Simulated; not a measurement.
# Eu2As2Mn2F2, PBE: a self-consistent calculation at fixed positions

Program: an electronic-structure code (development build), plane waves with its own PAW datasets. The cell is strained, with displaced atoms. It was generated, and needn't be a real material.

## Input

Lengths are in Å, energies in eV and positions fractional. Keys for the starting density, mixing and convergence are left out.

```yaml
crystal:
  lattice:
    - [4.250078, 0.100984, -0.03355]
    - [0.100984, 4.067777, 0.031931]
    - [-0.07393, 0.070363, 9.043471]
  atoms:
    - { symbol: Eu, position: [0.489373, 0.946706, 0.356661] }
    - { symbol: Eu, position: [0.007812, 0.492357, 0.667746] }
    - { symbol: As, position: [0.001315, 0.514151, 0.149223] }
    - { symbol: As, position: [0.510143, 0.00331, 0.84831] }
    - { symbol: Mn, position: [0.968291, 0.010627, 0.00393] }
    - { symbol: Mn, position: [0.490743, 0.514461, 0.004761] }
    - { symbol: F, position: [0.514737, 0.496132, 0.504732] }
    - { symbol: F, position: [0.006114, 0.997745, 0.493] }
kpoints:
  mp_grid: { grid: [4, 5, 2], shift: [0.0, 0.0, 0.0] }
magnetization:
  spin_polarized: false
scf:
  occupations: { method: fermi_dirac }
  lower_state_search: "off"
hamiltonian:
  pseudopotentials: { kind: paw }
  xc: pbe
basis:
  ecutwfc: 420
```

## Result

- Free energy: -36653.3580 eV per cell, -4581.6697 eV per atom (its zero depends on the PAW datasets)
- Energy extrapolated to zero smearing: -36652.3703 eV per cell
- Valence electrons: 108
- k-points at the start of the run: 22
- Spin: not polarised

Electrons near each atom are the smooth valence density's integral over a sphere (radii in Å: Eu 1.40, As 1.40, Mn 1.40, F 0.96). The spheres may overlap, only waves up to 11 Å⁻¹ are summed, and the values aren't ionic charges.

| Atom | Electrons |
|---|---|
| Eu 1 | 14.71 |
| Eu 2 | 14.66 |
| As 3 | 14.25 |
| As 4 | 14.22 |
| Mn 5 | 14.52 |
| Mn 6 | 14.48 |
| F 7 | 6.72 |
| F 8 | 6.71 |

Long-wave Fourier components of the smooth valence density, as its integral over the cell times exp(-iG·r), in electrons:

| h k l | d, Å | Re | Im |
|---|---|---|---|
| 0 0 1 | 9.042 | 14.4 | 0.59 |
| 0 0 2 | 4.521 | 20.4 | 0.16 |
| 1 0 0 | 4.246 | -0.16 | 1.31 |
| 0 1 0 | 4.064 | -0.57 | 4.42 |
| 1 0 -1 | 3.868 | 2.18 | 2.45 |
| 1 0 1 | 3.819 | 0.62 | 2.45 |
| 0 1 1 | 3.729 | 3.30 | -1.48 |
| 0 1 -1 | 3.684 | -5.60 | -1.05 |
| 1 0 -2 | 3.121 | -2.35 | 38.9 |
| 1 0 2 | 3.070 | -3.02 | -34.4 |
| 0 1 2 | 3.047 | 0.12 | 37.0 |
| 0 0 3 | 3.014 | 9.06 | -6.73 |
| 1 1 0 | 3.010 | -7.04 | -1.42 |
| 0 1 -2 | 2.998 | 5.01 | -37.5 |

This state isn't known to be the ground state.
